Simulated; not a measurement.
# Sr8Ag7As8, LDA: a self-consistent calculation at fixed positions

Program: an electronic-structure code (development build), plane waves with its own PAW datasets. The cell is a crystal's, with a point defect. It was generated, and needn't be a real material.

## Input

Lengths are in Å, energies in eV and positions fractional. Keys for the starting density, mixing and convergence are left out.

```yaml
crystal:
  lattice:
    - [8.798759, 0.002465, 0.003124]
    - [-4.397244, 7.614321, 0.005442]
    - [4.402239, 0.008636, 8.057278]
  atoms:
    - { symbol: Sr, position: [0.014667, 0.005734, 0.997272] }
    - { symbol: Sr, position: [0.014157, 0.513088, 0.993326] }
    - { symbol: Sr, position: [0.495777, 0.994893, 0.029505] }
    - { symbol: Sr, position: [0.506348, 0.48641, 0.956421] }
    - { symbol: Sr, position: [0.243813, 0.00651, 0.494015] }
    - { symbol: Sr, position: [0.239684, 0.534888, 0.503249] }
    - { symbol: Sr, position: [0.79401, 0.999556, 0.482336] }
    - { symbol: Sr, position: [0.710548, 0.486658, 0.519639] }
    - { symbol: Ag, position: [0.316117, 0.362147, 0.733096] }
    - { symbol: Ag, position: [0.273071, 0.819721, 0.742491] }
    - { symbol: Ag, position: [0.790765, 0.830466, 0.743283] }
    - { symbol: Ag, position: [0.197947, 0.186964, 0.280336] }
    - { symbol: Ag, position: [0.192627, 0.651059, 0.25447] }
    - { symbol: Ag, position: [0.687319, 0.131619, 0.265488] }
    - { symbol: Ag, position: [0.725564, 0.730625, 0.2503] }
    - { symbol: As, position: [0.046139, 0.334709, 0.247329] }
    - { symbol: As, position: [0.055586, 0.849524, 0.205495] }
    - { symbol: As, position: [0.564579, 0.311302, 0.216178] }
    - { symbol: As, position: [0.534851, 0.793618, 0.241025] }
    - { symbol: As, position: [0.459351, 0.152971, 0.777209] }
    - { symbol: As, position: [0.456936, 0.672575, 0.725539] }
    - { symbol: As, position: [0.924006, 0.173804, 0.761931] }
    - { symbol: As, position: [0.931865, 0.660995, 0.748985] }
kpoints:
  mp_grid: { grid: [3, 3, 3], shift: [0.5, 0.5, 0.5] }
magnetization:
  spin_polarized: false
scf:
  occupations: { method: fermi_dirac }
  lower_state_search: "off"
hamiltonian:
  pseudopotentials: { kind: paw }
  xc: lda
basis:
  ecutwfc: 420
```

## Result

- Free energy: -117965.4689 eV per cell, -5128.9334 eV per atom (its zero depends on the PAW datasets)
- Energy extrapolated to zero smearing: -117965.3938 eV per cell
- Valence electrons: 333
- k-points at the start of the run: 14
- Spin: not polarised

Electrons near each atom are the smooth valence density's integral over a sphere (radii in Å: Sr 1.40, Ag 1.40, As 1.40). The spheres may overlap, only waves up to 11 Å⁻¹ are summed, and the values aren't ionic charges.

| Atom | Electrons |
|---|---|
| Sr 1 | 8.14 |
| Sr 2 | 8.09 |
| Sr 3 | 8.15 |
| Sr 4 | 8.12 |
| Sr 5 | 8.06 |
| Sr 6 | 8.15 |
| Sr 7 | 8.17 |
| Sr 8 | 8.10 |
| Ag 9 | 18.26 |
| Ag 10 | 18.30 |
| Ag 11 | 18.31 |
| Ag 12 | 18.29 |
| Ag 13 | 18.27 |
| Ag 14 | 18.23 |
| Ag 15 | 18.66 |
| As 16 | 14.30 |
| As 17 | 14.31 |
| As 18 | 14.14 |
| As 19 | 14.77 |
| As 20 | 14.06 |
| As 21 | 14.37 |
| As 22 | 14.01 |
| As 23 | 14.24 |

Long-wave Fourier components of the smooth valence density, as its integral over the cell times exp(-iG·r), in electrons:

| h k l | d, Å | Re | Im |
|---|---|---|---|
| 0 0 1 | 8.056 | -0.33 | -15.8 |
| 0 1 0 | 7.615 | 11.4 | 21.4 |
| 1 0 1 | 6.893 | 11.8 | -6.06 |
| 1 -1 0 | 6.887 | 16.2 | 12.9 |
| 1 -1 1 | 6.885 | 2.09 | 5.38 |
| 1 0 0 | 6.885 | -3.50 | -13.1 |
| 0 1 1 | 5.539 | -12.3 | -7.08 |
| 0 1 -1 | 5.529 | 17.1 | 5.55 |
| 2 -1 1 | 4.399 | -14.9 | -7.84 |
| 1 0 2 | 4.393 | 5.69 | 9.66 |
| 1 -1 -1 | 4.390 | -11.3 | -23.3 |
| 1 -1 2 | 4.389 | -16.1 | -15.8 |
| 1 0 -1 | 4.387 | -9.82 | 11.4 |
| 1 1 1 | 4.245 | -6.10 | 8.37 |

This state isn't known to be the ground state.
